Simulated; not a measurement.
# CaI2, r2SCAN: a self-consistent calculation at fixed positions

Program: an electronic-structure code (development build), plane waves with its own PAW datasets. The cell matches entry 1010836 of the Crystallography Open Database, at 0.998 times its volume per atom.

## Input

Lengths are in Å, energies in eV and positions fractional. Keys for the starting density, mixing and convergence are left out.

```yaml
crystal:
  lattice:
    - [2.238251, 3.87676, 0.0]
    - [-2.238251, 3.87676, 0.0]
    - [0.0, 0.0, 6.954565]
  atoms:
    - { symbol: Ca, position: [0.0, 0.0, 0.0] }
    - { symbol: I, position: [0.33333, 0.33334, 0.25] }
    - { symbol: I, position: [0.66667, 0.66666, 0.75] }
kpoints:
  mp_grid: { grid: [5, 5, 3], shift: [0.0, 0.0, 0.0] }
magnetization:
  spin_polarized: false
scf:
  occupations: { method: fermi_dirac }
  lower_state_search: "off"
hamiltonian:
  pseudopotentials: { kind: paw }
  xc: r2scan
basis:
  ecutwfc: 500
```

## Result

- Free energy: -16883.3004 eV per cell, -5627.7668 eV per atom (its zero depends on the PAW datasets)
- Energy extrapolated to zero smearing: -16883.3004 eV per cell
- Valence electrons: 44
- k-points at the start of the run: 12
- Spin: not polarised

Electrons near each atom are the smooth valence density's integral over a sphere (radii in Å: Ca 1.40, I 1.40). The spheres may overlap, only waves up to 11 Å⁻¹ are summed, and the values aren't ionic charges.

| Atom | Electrons |
|---|---|
| Ca 1 | 8.36 |
| I 2 | 15.16 |
| I 3 | 15.16 |

Long-wave Fourier components of the smooth valence density, as its integral over the cell times exp(-iG·r), in electrons:

| h k l | d, Å | Re | Im |
|---|---|---|---|
| 0 0 1 | 6.955 | 8.52 | 0.00 |
| 0 1 0 | 3.877 | -5.60 | 0.00 |
| 1 0 0 | 3.877 | -5.60 | 0.00 |
| 1 1 0 | 3.877 | -5.60 | 0.00 |
| 0 0 2 | 3.477 | -16.5 | 0.00 |
| 0 1 1 | 3.386 | -13.3 | 0.00 |
| 0 1 -1 | 3.386 | 25.4 | 0.00 |
| 1 0 1 | 3.386 | -13.3 | 0.00 |
| 1 0 -1 | 3.386 | 25.4 | 0.00 |
| 1 1 1 | 3.386 | 25.4 | 0.00 |
| 1 1 -1 | 3.386 | -13.3 | 0.00 |
| 0 1 2 | 2.589 | 13.6 | 0.00 |
| 0 1 -2 | 2.589 | 13.8 | 0.00 |
| 1 0 2 | 2.589 | 13.6 | 0.00 |

This state isn't known to be the ground state.
